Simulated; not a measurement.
# IrO6Ba2Sr, PBE0: a self-consistent calculation at fixed positions

Program: an electronic-structure code (development build), plane waves with its own PAW datasets. The cell matches entry 4030607 of the Crystallography Open Database, at 0.981 times its volume per atom.

## Input

Lengths are in Å, energies in eV and positions fractional. Keys for the starting density, mixing and convergence are left out.

```yaml
crystal:
  lattice:
    - [5.987022, 0.0, 0.0]
    - [2.949967, 5.209812, 0.0]
    - [2.949967, 1.719681, 4.917804]
  atoms:
    - { symbol: Ir, position: [0.5, 0.5, 0.5] }
    - { symbol: O, position: [0.7222, 0.7222, 0.2747] }
    - { symbol: O, position: [0.2747, 0.7222, 0.7222] }
    - { symbol: O, position: [0.7222, 0.2747, 0.7222] }
    - { symbol: O, position: [0.2778, 0.2778, 0.7253] }
    - { symbol: O, position: [0.2778, 0.7253, 0.2778] }
    - { symbol: O, position: [0.7253, 0.2778, 0.2778] }
    - { symbol: Ba, position: [0.2505, 0.2505, 0.2505] }
    - { symbol: Ba, position: [0.7495, 0.7495, 0.7495] }
    - { symbol: Sr, position: [0.0, 0.0, 0.0] }
kpoints:
  mp_grid: { grid: [2, 2, 2], shift: [0, 0, 0] }
magnetization:
  spin_polarized: false
scf:
  occupations: { method: fermi_dirac, width: 0.0658 }
hamiltonian:
  pseudopotentials: { kind: paw }
  xc: pbe0
basis:
  ecutwfc: 420
```

## Result

The hybrid ran on the mesh above. Its free energy and density were then corrected to a 4×4×4 mesh, by adding the change that a PBE run showed between the two meshes.

- Free energy: -30795.2100 eV per cell, -3079.5210 eV per atom (its zero depends on the PAW datasets)
- Valence electrons: 83
- k-points at the start of the run: 4
- Spin: not polarised

Electrons near each atom are the smooth valence density's integral over a sphere (radii in Å: Ir 1.40, O 0.95, Ba 1.40, Sr 1.40). The spheres may overlap, only waves up to 11 Å⁻¹ are summed, and the values aren't ionic charges.

| Atom | Electrons |
|---|---|
| Ir 1 | 17.27 |
| O 2 | 5.74 |
| O 3 | 5.74 |
| O 4 | 5.74 |
| O 5 | 5.74 |
| O 6 | 5.74 |
| O 7 | 5.74 |
| Ba 8 | 7.31 |
| Ba 9 | 7.31 |
| Sr 10 | 8.32 |

Long-wave Fourier components of the smooth valence density, as its integral over the cell times exp(-iG·r), in electrons:

| h k l | d, Å | Re | Im |
|---|---|---|---|
| 0 0 1 | 4.918 | -11.7 | 0.00 |
| 0 1 0 | 4.918 | -11.7 | 0.00 |
| 1 0 0 | 4.918 | -11.7 | 0.00 |
| 1 1 1 | 4.871 | -12.4 | 0.00 |
| 0 1 1 | 4.249 | 19.1 | 0.00 |
| 1 0 1 | 4.249 | 19.1 | 0.00 |
| 1 1 0 | 4.249 | 19.1 | 0.00 |
| 1 0 -1 | 3.015 | 13.1 | 0.00 |
| 1 -1 0 | 3.015 | 13.1 | 0.00 |
| 0 1 -1 | 3.015 | 13.1 | 0.00 |
| 1 2 1 | 2.993 | 13.1 | 0.00 |
| 1 1 2 | 2.993 | 13.1 | 0.00 |
| 2 1 1 | 2.993 | 13.1 | 0.00 |
| 1 1 -1 | 2.571 | -2.98 | 0.00 |

This state isn't known to be the ground state.
